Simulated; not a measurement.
# CuO6TeBa2, a composed functional: a self-consistent calculation at fixed positions

Program: an electronic-structure code (development build), plane waves with its own PAW datasets. The cell is a slab in vacuum. It was generated, and needn't be a real material.

## Input

Lengths are in Å, energies in eV and positions fractional. Keys for the starting density, mixing and convergence are left out.

```yaml
crystal:
  lattice:
    - [5.708865, 0.0, 0.0]
    - [2.702453, -5.300743, 0.0]
    - [0.0, 0.0, 15.450567]
  atoms:
    - { symbol: Cu, position: [0.750735, 0.649125, 0.258073] }
    - { symbol: O, position: [0.217604, 0.194547, 0.036602] }
    - { symbol: O, position: [0.058392, 0.506812, 0.192138] }
    - { symbol: O, position: [0.543973, 0.502989, 0.183721] }
    - { symbol: O, position: [0.689916, 0.184419, 0.034914] }
    - { symbol: Te, position: [0.389161, 0.372445, 0.116769] }
    - { symbol: O, position: [0.260486, 0.629589, 0.048247] }
    - { symbol: O, position: [0.535326, 0.048919, 0.18251] }
    - { symbol: Ba, position: [0.713679, 0.715324, 0.04383] }
    - { symbol: Ba, position: [0.054474, 0.008399, 0.189154] }
kpoints:
  mp_grid: { grid: [4, 4, 1], shift: [0.0, 0.5, 0.0] }
magnetization:
  spin_polarized: false
scf:
  occupations: { method: fermi_dirac, width: 0.1431 }
  lower_state_search: "off"
hamiltonian:
  pseudopotentials: { kind: paw }
  xc: { exchange: rpw86, correlation: none }
basis:
  ecutwfc: 420
```

## Result

- Free energy: -28807.2008 eV per cell, -2880.7201 eV per atom (its zero depends on the PAW datasets)
- Energy extrapolated to zero smearing: -28807.0281 eV per cell
- Valence electrons: 91
- k-points at the start of the run: 8
- Spin: not polarised

Electrons near each atom are the smooth valence density's integral over a sphere (radii in Å: Cu 1.40, O 0.95, Te 1.40, Ba 1.40). The spheres may overlap, only waves up to 11 Å⁻¹ are summed, and the values aren't ionic charges.

| Atom | Electrons |
|---|---|
| Cu 1 | 18.42 |
| O 2 | 5.47 |
| O 3 | 5.69 |
| O 4 | 5.87 |
| O 5 | 5.56 |
| Te 6 | 15.61 |
| O 7 | 5.85 |
| O 8 | 5.65 |
| Ba 9 | 7.32 |
| Ba 10 | 7.31 |

Long-wave Fourier components of the smooth valence density, as its integral over the cell times exp(-iG·r), in electrons:

| h k l | d, Å | Re | Im |
|---|---|---|---|
| 0 0 1 | 15.451 | 47.7 | -61.3 |
| 0 0 2 | 7.725 | -12.2 | -43.2 |
| 0 1 0 | 5.301 | -19.3 | 2.95 |
| 0 0 3 | 5.150 | -9.70 | -0.68 |
| 1 0 0 | 5.086 | -11.8 | 7.91 |
| 0 1 1 | 5.014 | 0.36 | 7.70 |
| 0 1 -1 | 5.014 | -13.2 | -24.3 |
| 1 1 0 | 4.966 | -13.8 | 5.31 |
| 1 0 1 | 4.831 | 0.35 | -0.38 |
| 1 0 -1 | 4.831 | -20.1 | -13.3 |
| 1 1 1 | 4.728 | -0.29 | 24.2 |
| 1 1 -1 | 4.728 | 0.17 | -0.88 |
| 0 1 2 | 4.371 | -1.31 | -6.24 |
| 0 1 -2 | 4.371 | 18.4 | -21.8 |

This state isn't known to be the ground state.
